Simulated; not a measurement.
# NCH, a composed functional: a self-consistent calculation at fixed positions

Program: an electronic-structure code (development build), plane waves with its own PAW datasets. The system is an isolated atom, molecule or cluster in a periodic box.

## Input

Lengths are in Å, energies in eV and positions fractional. Keys for the starting density, mixing and convergence are left out.

```yaml
crystal:
  lattice:
    - [10.128047, 0.0, 0.0]
    - [0.0, 9.059181, 0.0]
    - [0.0, 0.0, 9.823726]
  atoms:
    - { symbol: "N", position: [0.414870596, 0.457367402, 0.451623532], spin: 1.0 }
    - { symbol: C, position: [0.501638249, 0.474746447, 0.548376468], spin: 1.0 }
    - { symbol: H, position: [0.585129404, 0.542632598, 0.531607021] }
kpoints:
  mp_grid: { grid: [1, 1, 1], shift: [0.0, 0.0, 0.0] }
magnetization:
  spin_polarized: true
scf:
  occupations: { method: gaussian, width: 0.0192 }
hamiltonian:
  pseudopotentials: { kind: paw }
  xc: { exchange: r2scan, correlation: pbe }
basis:
  ecutwfc: 500
```

## Result

- Free energy: -649.4127 eV per cell, -216.4709 eV per atom (its zero depends on the PAW datasets)
- Energy extrapolated to zero smearing: -649.4127 eV per cell
- Valence electrons: 10
- k-points at the start of the run: 1
- Spin: collinear, with every site's spin moment under 0.01 μB

Electrons near each atom are the smooth valence density's integral over a sphere (radii in Å: N 1.02, C 1.06, H 0.66). The spheres may overlap, only waves up to 11 Å⁻¹ are summed, and the values aren't ionic charges.

| Atom | Electrons |
|---|---|
| N 1 | 4.85 |
| C 2 | 4.32 |
| H 3 | 0.85 |

Long-wave Fourier components of the smooth valence density, as its integral over the cell times exp(-iG·r), in electrons:

| h k l | d, Å | Re | Im |
|---|---|---|---|
| 1 0 0 | 10.128 | -8.73 | -2.13 |
| 0 0 1 | 9.824 | -9.09 | -0.20 |
| 0 1 0 | 9.059 | -9.18 | -1.71 |
| 1 0 1 | 7.052 | 7.11 | 1.94 |
| 1 0 -1 | 7.052 | 8.78 | 1.91 |
| 1 1 0 | 6.752 | 7.30 | 3.41 |
| 1 -1 0 | 6.752 | 8.75 | 0.46 |
| 0 1 1 | 6.660 | 8.10 | 1.71 |
| 0 1 -1 | 6.660 | 8.62 | 1.37 |
| 1 1 1 | 5.564 | -5.70 | -2.90 |
| 1 1 -1 | 5.564 | -7.61 | -3.25 |
| 1 -1 1 | 5.564 | -7.40 | -0.59 |
| 1 -1 -1 | 5.564 | -8.54 | -0.24 |
| 2 0 0 | 5.064 | 5.66 | 3.15 |

This state isn't known to be the ground state.
